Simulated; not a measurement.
# Sn2Rb4Au7, a composed functional: a self-consistent calculation at fixed positions

Program: an electronic-structure code (development build), plane waves with its own PAW datasets. The cell is strained, with displaced atoms. It was generated, and needn't be a real material.

## Input

Lengths are in Å, energies in eV and positions fractional. Keys for the starting density, mixing and convergence are left out.

```yaml
crystal:
  lattice:
    - [6.829592, -0.025571, -0.028872]
    - [-3.436941, 6.034034, 0.073959]
    - [-3.463342, 2.117863, 9.737072]
  atoms:
    - { symbol: Sn, position: [0.460308, 0.565002, 0.368576] }
    - { symbol: Sn, position: [0.481522, 0.411675, 0.63203] }
    - { symbol: Rb, position: [0.794279, 0.179156, 0.444534] }
    - { symbol: Rb, position: [0.234217, 0.782206, 0.552645] }
    - { symbol: Au, position: [0.014019, 0.992598, 0.035497] }
    - { symbol: Au, position: [0.793396, 0.178649, 0.769418] }
    - { symbol: Au, position: [0.823937, 0.804539, 0.784266] }
    - { symbol: Au, position: [0.232147, 0.188811, 0.794922] }
    - { symbol: Au, position: [0.218938, 0.878727, 0.214905] }
    - { symbol: Au, position: [0.848249, 0.833465, 0.24209] }
    - { symbol: Au, position: [0.190295, 0.202362, 0.219] }
    - { symbol: Rb, position: [0.688576, 0.378899, 0.037252] }
    - { symbol: Rb, position: [0.315953, 0.654746, 0.955667] }
kpoints:
  mp_grid: { grid: [3, 3, 2], shift: [0.0, 0.0, 0.5] }
magnetization:
  spin_polarized: false
scf:
  occupations: { method: fermi_dirac }
  lower_state_search: "off"
hamiltonian:
  pseudopotentials: { kind: paw }
  xc: { exchange: r2scan, correlation: pbe }
basis:
  ecutwfc: 500
```

## Result

- Free energy: -117315.8597 eV per cell, -9024.2969 eV per atom (its zero depends on the PAW datasets)
- Energy extrapolated to zero smearing: -117315.8060 eV per cell
- Valence electrons: 197
- k-points at the start of the run: 9
- Spin: not polarised

Electrons near each atom are the smooth valence density's integral over a sphere (radii in Å: Sn 1.40, Rb 1.40, Au 1.40). The spheres may overlap, only waves up to 11 Å⁻¹ are summed, and the values aren't ionic charges.

| Atom | Electrons |
|---|---|
| Sn 1 | 12.24 |
| Sn 2 | 12.41 |
| Rb 3 | 7.46 |
| Rb 4 | 7.48 |
| Au 5 | 18.59 |
| Au 6 | 17.81 |
| Au 7 | 17.83 |
| Au 8 | 17.96 |
| Au 9 | 18.62 |
| Au 10 | 18.16 |
| Au 11 | 18.23 |
| Rb 12 | 7.48 |
| Rb 13 | 7.47 |

Long-wave Fourier components of the smooth valence density, as its integral over the cell times exp(-iG·r), in electrons:

| h k l | d, Å | Re | Im |
|---|---|---|---|
| 0 0 1 | 9.701 | 19.7 | -4.18 |
| 0 1 0 | 5.872 | 35.3 | -4.02 |
| 1 -1 -1 | 5.858 | 27.0 | -1.56 |
| 1 0 0 | 5.806 | 23.0 | -9.69 |
| 0 1 1 | 5.603 | 50.4 | -10.2 |
| 1 -1 0 | 5.482 | 61.7 | -7.73 |
| 1 0 -1 | 5.480 | 54.2 | 6.07 |
| 0 0 2 | 4.851 | -54.0 | -1.49 |
| 1 -1 -2 | 4.649 | -12.2 | 6.53 |
| 1 0 1 | 4.599 | 2.81 | -12.2 |
| 0 1 -1 | 4.593 | -0.12 | 8.49 |
| 0 1 2 | 4.227 | -27.0 | -1.67 |
| 1 0 -2 | 4.146 | -2.18 | 4.66 |
| 1 -1 1 | 4.129 | 4.44 | -15.8 |

This state isn't known to be the ground state.
